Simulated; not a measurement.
# Au4Se8Pt4, a composed functional: a self-consistent calculation at fixed positions

Program: an electronic-structure code (development build), plane waves with its own PAW datasets. The cell is a known structure type with other elements put in, then strained and with its atoms displaced. It was generated, and needn't be a real material.

## Input

Lengths are in Å, energies in eV and positions fractional. Keys for the starting density, mixing and convergence are left out.

```yaml
crystal:
  lattice:
    - [8.473066, 0.139179, -0.163105]
    - [0.062408, 3.929144, -0.057237]
    - [3.874965, -0.09851, 11.290438]
  atoms:
    - { symbol: Au, position: [0.581424, 0.247729, 0.617316] }
    - { symbol: Au, position: [0.413216, 0.734947, 0.390298] }
    - { symbol: Au, position: [0.196326, 0.251172, 0.884232] }
    - { symbol: Au, position: [0.811325, 0.746741, 0.111961] }
    - { symbol: Se, position: [0.610121, 0.249226, 0.11822] }
    - { symbol: Se, position: [0.395437, 0.750345, 0.880776] }
    - { symbol: Pt, position: [0.051926, 0.237102, 0.652701] }
    - { symbol: Pt, position: [0.944711, 0.732676, 0.355429] }
    - { symbol: Se, position: [0.653839, 0.249183, 0.394172] }
    - { symbol: Se, position: [0.341398, 0.736885, 0.609337] }
    - { symbol: Pt, position: [0.685365, 0.265569, 0.862373] }
    - { symbol: Pt, position: [0.307123, 0.751849, 0.137802] }
    - { symbol: Se, position: [0.206199, 0.234733, 0.390342] }
    - { symbol: Se, position: [0.787748, 0.739684, 0.605641] }
    - { symbol: Se, position: [0.062074, 0.239159, 0.103738] }
    - { symbol: Se, position: [0.933307, 0.755735, 0.899776] }
kpoints:
  mp_grid: { grid: [3, 5, 2], shift: [0.5, 0.0, 0.5] }
magnetization:
  spin_polarized: false
scf:
  occupations: { method: gaussian, width: 0.0271 }
  lower_state_search: "off"
hamiltonian:
  pseudopotentials: { kind: paw }
  xc: { exchange: rpw86, correlation: none }
basis:
  ecutwfc: 420
```

## Result

- Free energy: -145923.4271 eV per cell, -9120.2142 eV per atom (its zero depends on the PAW datasets)
- Energy extrapolated to zero smearing: -145923.4257 eV per cell
- Valence electrons: 276
- k-points at the start of the run: 15
- Spin: not polarised

Electrons near each atom are the smooth valence density's integral over a sphere (radii in Å: Au 1.40, Se 1.40, Pt 1.40). The spheres may overlap, only waves up to 11 Å⁻¹ are summed, and the values aren't ionic charges.

| Atom | Electrons |
|---|---|
| Au 1 | 17.80 |
| Au 2 | 17.79 |
| Au 3 | 17.81 |
| Au 4 | 17.84 |
| Se 5 | 14.84 |
| Se 6 | 14.85 |
| Pt 7 | 16.52 |
| Pt 8 | 16.52 |
| Se 9 | 14.81 |
| Se 10 | 14.84 |
| Pt 11 | 16.52 |
| Pt 12 | 16.52 |
| Se 13 | 14.78 |
| Se 14 | 14.81 |
| Se 15 | 14.81 |
| Se 16 | 14.84 |

Long-wave Fourier components of the smooth valence density, as its integral over the cell times exp(-iG·r), in electrons:

| h k l | d, Å | Re | Im |
|---|---|---|---|
| 0 0 1 | 11.360 | 1.07 | 1.26 |
| 1 0 0 | 8.062 | -3.84 | -0.08 |
| 1 0 1 | 7.801 | 15.9 | -1.55 |
| 1 0 -1 | 5.789 | 17.9 | 2.42 |
| 0 0 2 | 5.680 | 17.8 | 0.21 |
| 1 0 2 | 5.507 | 13.6 | 1.03 |
| 2 0 1 | 4.230 | -2.84 | 1.08 |
| 1 0 -2 | 4.090 | -21.8 | 2.55 |
| 2 0 0 | 4.031 | -14.4 | 0.19 |
| 0 1 0 | 3.926 | -2.20 | -0.07 |
| 1 0 3 | 3.922 | 14.6 | -1.43 |
| 2 0 2 | 3.901 | -16.0 | 2.75 |
| 0 0 3 | 3.787 | 0.11 | -3.26 |
| 0 1 -1 | 3.744 | -12.4 | -0.31 |

This state isn't known to be the ground state.
